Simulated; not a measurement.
# O6KClAs4Na, PBE: a self-consistent calculation at fixed positions

Program: an electronic-structure code (development build), plane waves with its own PAW datasets. The cell is a crystal's, with a point defect. It was generated, and needn't be a real material.

## Input

Lengths are in Å, energies in eV and positions fractional. Keys for the starting density, mixing and convergence are left out.

```yaml
crystal:
  lattice:
    - [5.427156, 0.074023, 0.091746]
    - [-2.649472, 4.483594, 0.023237]
    - [0.155122, 0.134926, 9.54698]
  atoms:
    - { symbol: O, position: [0.505366, 0.039279, 0.315617] }
    - { symbol: O, position: [0.502602, 0.48852, 0.306069] }
    - { symbol: O, position: [0.002584, 0.513987, 0.317121] }
    - { symbol: O, position: [0.983859, 0.490824, 0.689049] }
    - { symbol: O, position: [0.505063, 0.503781, 0.684507] }
    - { symbol: O, position: [0.514082, 0.99603, 0.680952] }
    - { symbol: K, position: [0.982929, 0.997285, 0.506295] }
    - { symbol: Cl, position: [0.008512, 0.011336, 0.009894] }
    - { symbol: As, position: [0.348786, 0.678563, 0.217174] }
    - { symbol: As, position: [0.680411, 0.330891, 0.201682] }
    - { symbol: As, position: [0.336797, 0.658055, 0.8005] }
    - { symbol: As, position: [0.66706, 0.336304, 0.803888] }
    - { symbol: Na, position: [0.491171, 0.591394, 0.001392] }
kpoints:
  mp_grid: { grid: [4, 4, 2], shift: [0.5, 0.0, 0.5] }
magnetization:
  spin_polarized: false
scf:
  occupations: { method: gaussian, width: 0.0771 }
hamiltonian:
  pseudopotentials: { kind: paw }
  xc: pbe
total_charge: 2
basis:
  ecutwfc: 420
```

## Result

- Free energy: -26941.2143 eV per cell, -2072.4011 eV per atom (its zero depends on the PAW datasets)
- Energy extrapolated to zero smearing: -26941.1952 eV per cell
- Valence electrons: 119
- k-points at the start of the run: 16
- Spin: not polarised

Electrons near each atom are the smooth valence density's integral over a sphere (radii in Å: O 0.95, K 1.40, Cl 1.28, As 1.40, Na 1.40). The spheres may overlap, only waves up to 11 Å⁻¹ are summed, and the values aren't ionic charges.

| Atom | Electrons |
|---|---|
| O 1 | 5.74 |
| O 2 | 5.69 |
| O 3 | 5.60 |
| O 4 | 5.57 |
| O 5 | 5.60 |
| O 6 | 5.54 |
| K 7 | 7.76 |
| Cl 8 | 6.08 |
| As 9 | 14.71 |
| As 10 | 15.02 |
| As 11 | 14.49 |
| As 12 | 14.47 |
| Na 13 | 8.82 |

Long-wave Fourier components of the smooth valence density, as its integral over the cell times exp(-iG·r), in electrons:

| h k l | d, Å | Re | Im |
|---|---|---|---|
| 0 0 1 | 9.540 | 9.22 | -0.81 |
| 0 0 2 | 4.770 | -42.8 | 1.34 |
| 1 0 0 | 4.707 | -30.8 | 2.66 |
| 1 -1 0 | 4.596 | -16.3 | 4.65 |
| 0 1 0 | 4.518 | -29.0 | 2.70 |
| 1 0 1 | 4.295 | -11.9 | -0.08 |
| 1 -1 1 | 4.161 | 0.78 | 5.21 |
| 1 0 -1 | 4.150 | -11.4 | -0.78 |
| 0 1 1 | 4.129 | -11.1 | 1.64 |
| 1 -1 -1 | 4.119 | 3.61 | 2.14 |
| 0 1 -1 | 4.039 | -10.4 | 4.12 |
| 1 0 2 | 3.425 | 29.4 | -2.24 |
| 1 -1 2 | 3.331 | 38.6 | 1.93 |
| 0 1 2 | 3.328 | 27.6 | 0.18 |

This state isn't known to be the ground state.
